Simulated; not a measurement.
# Ni4F8, r2SCAN: a self-consistent calculation at fixed positions

Program: an electronic-structure code (development build), plane waves with its own PAW datasets. The cell matches entry 9009077 of the Crystallography Open Database, at 0.970 times its volume per atom.

## Input

Lengths are in Å, energies in eV and positions fractional. Keys for the starting density, mixing and convergence are left out.

```yaml
crystal:
  lattice:
    - [4.60380828, 0.0, 0.0]
    - [0.0, 9.20761655, 0.0]
    - [0.0, 0.0, 3.05257455]
  atoms:
    - { symbol: Ni, position: [0.0, 0.0, 0.0] }
    - { symbol: Ni, position: [0.0, 0.5, 0.0] }
    - { symbol: Ni, position: [0.5, 0.25, 0.5] }
    - { symbol: Ni, position: [0.5, 0.75, 0.5] }
    - { symbol: F, position: [0.302, 0.151, 0.0] }
    - { symbol: F, position: [0.302, 0.651, 0.0] }
    - { symbol: F, position: [0.198, 0.401, 0.5] }
    - { symbol: F, position: [0.198, 0.901, 0.5] }
    - { symbol: F, position: [0.698, 0.349, 0.0] }
    - { symbol: F, position: [0.698, 0.849, 0.0] }
    - { symbol: F, position: [0.802, 0.099, 0.5] }
    - { symbol: F, position: [0.802, 0.599, 0.5] }
kpoints:
  mp_grid: { grid: [4, 2, 6], shift: [0.0, 0.5, 0.5] }
magnetization:
  spin_polarized: true
scf:
  occupations: { method: gaussian, width: 0.0116 }
hamiltonian:
  pseudopotentials: { kind: paw }
  xc: r2scan
basis:
  ecutwfc: 500
```

## Result

- Free energy: -29863.0486 eV per cell, -2488.5874 eV per atom (its zero depends on the PAW datasets)
- Energy extrapolated to zero smearing: -29863.0486 eV per cell
- Valence electrons: 128
- k-points at the start of the run: 24 (the crystal's symmetry wasn't imposed)
- Spin: collinear
- Total spin moment of the cell: about 0.0 μB

Electrons near each atom are the smooth valence density's integral over a sphere (radii in Å: Ni 1.38, F 0.96). The spheres may overlap, only waves up to 11 Å⁻¹ are summed, and the values aren't ionic charges. The spin moments are the program's own, from other spheres that don't overlap.

| Atom | Electrons | Spin moment, μB |
|---|---|---|
| Ni 1 | 17.69 | -1.70 |
| Ni 2 | 17.69 | -1.70 |
| Ni 3 | 17.69 | 1.70 |
| Ni 4 | 17.69 | 1.70 |
| F 5 | 6.77 | 0.04 |
| F 6 | 6.77 | 0.04 |
| F 7 | 6.77 | -0.04 |
| F 8 | 6.77 | -0.04 |
| F 9 | 6.77 | 0.04 |
| F 10 | 6.77 | 0.04 |
| F 11 | 6.77 | -0.04 |
| F 12 | 6.77 | -0.04 |

Long-wave Fourier components of the smooth valence density, as its integral over the cell times exp(-iG·r), in electrons:

| h k l | d, Å | Re | Im |
|---|---|---|---|
| 1 2 0 | 3.255 | 60.1 | 0.00 |
| 1 -2 0 | 3.255 | 60.1 | 0.00 |
| 1 0 1 | 2.544 | 36.7 | 0.00 |
| 1 0 -1 | 2.544 | 36.7 | 0.00 |
| 0 2 1 | 2.544 | 36.7 | 0.00 |
| 0 2 -1 | 2.544 | 36.7 | 0.00 |
| 2 0 0 | 2.302 | 17.5 | 0.00 |
| 0 4 0 | 2.302 | 17.5 | 0.00 |
| 1 2 1 | 2.227 | -32.0 | 0.00 |
| 1 2 -1 | 2.227 | -32.0 | 0.00 |
| 1 -2 1 | 2.227 | 32.0 | 0.00 |
| 1 -2 -1 | 2.227 | 32.0 | 0.00 |
| 2 2 0 | 2.059 | 19.0 | 0.00 |
| 2 -2 0 | 2.059 | -19.0 | 0.00 |

This state isn't known to be the ground state.
